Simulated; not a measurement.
# Os2LuSi2, r2SCAN: a self-consistent calculation at fixed positions

Program: an electronic-structure code (development build), plane waves with its own PAW datasets. The cell is strained, with displaced atoms. It was generated, and needn't be a real material.

## Input

Lengths are in Å, energies in eV and positions fractional. Keys for the starting density, mixing and convergence are left out.

```yaml
crystal:
  lattice:
    - [0.019063, 4.088372, -0.073099]
    - [4.128859, 0.019063, 0.022098]
    - [2.048285, 2.138651, -4.727428]
  atoms:
    - { symbol: Os, position: [0.698155, 0.232959, 0.560648], spin: 2.0 }
    - { symbol: Os, position: [0.265913, 0.695161, 0.530599], spin: -2.0 }
    - { symbol: Lu, position: [0.011669, 0.993183, 0.070479] }
    - { symbol: Si, position: [0.39773, 0.36824, 0.269305] }
    - { symbol: Si, position: [0.618964, 0.616633, 0.737293] }
kpoints:
  mp_grid: { grid: [5, 5, 4], shift: [0.5, 0.5, 0.0] }
magnetization:
  spin_polarized: true
scf:
  occupations: { method: fermi_dirac, width: 0.0105 }
hamiltonian:
  pseudopotentials: { kind: paw }
  xc: r2scan
basis:
  ecutwfc: 500
```

## Result

- Free energy: -38818.8005 eV per cell, -7763.7601 eV per atom (its zero depends on the PAW datasets)
- Energy extrapolated to zero smearing: -38818.7999 eV per cell
- Valence electrons: 65
- k-points at the start of the run: 51
- Spin: collinear, with every site's spin moment under 0.01 μB

Electrons near each atom are the smooth valence density's integral over a sphere (radii in Å: Os 1.40, Lu 1.40, Si 1.40). The spheres may overlap, only waves up to 11 Å⁻¹ are summed, and the values aren't ionic charges.

| Atom | Electrons |
|---|---|
| Os 1 | 15.48 |
| Os 2 | 15.49 |
| Lu 3 | 22.90 |
| Si 4 | 4.14 |
| Si 5 | 4.95 |

Long-wave Fourier components of the smooth valence density, as its integral over the cell times exp(-iG·r), in electrons:

| h k l | d, Å | Re | Im |
|---|---|---|---|
| 0 0 1 | 4.699 | -5.71 | -1.83 |
| 1 0 1 | 3.798 | 17.4 | -9.90 |
| 0 1 0 | 3.795 | 14.1 | 0.10 |
| 0 1 1 | 3.765 | 20.2 | -7.90 |
| 1 0 0 | 3.699 | 11.7 | -1.79 |
| 1 1 1 | 2.918 | -0.80 | -8.70 |
| 1 -1 0 | 2.890 | 2.12 | -0.26 |
| 1 0 2 | 2.531 | 9.55 | -12.5 |
| 0 1 -1 | 2.509 | 14.7 | 7.39 |
| 1 -1 1 | 2.499 | 25.9 | -13.6 |
| 1 1 2 | 2.499 | 23.1 | -15.4 |
| 0 1 2 | 2.482 | 6.82 | -9.80 |
| 1 1 0 | 2.459 | 28.6 | 4.26 |
| 1 0 -1 | 2.444 | 18.7 | 7.08 |

This state isn't known to be the ground state.
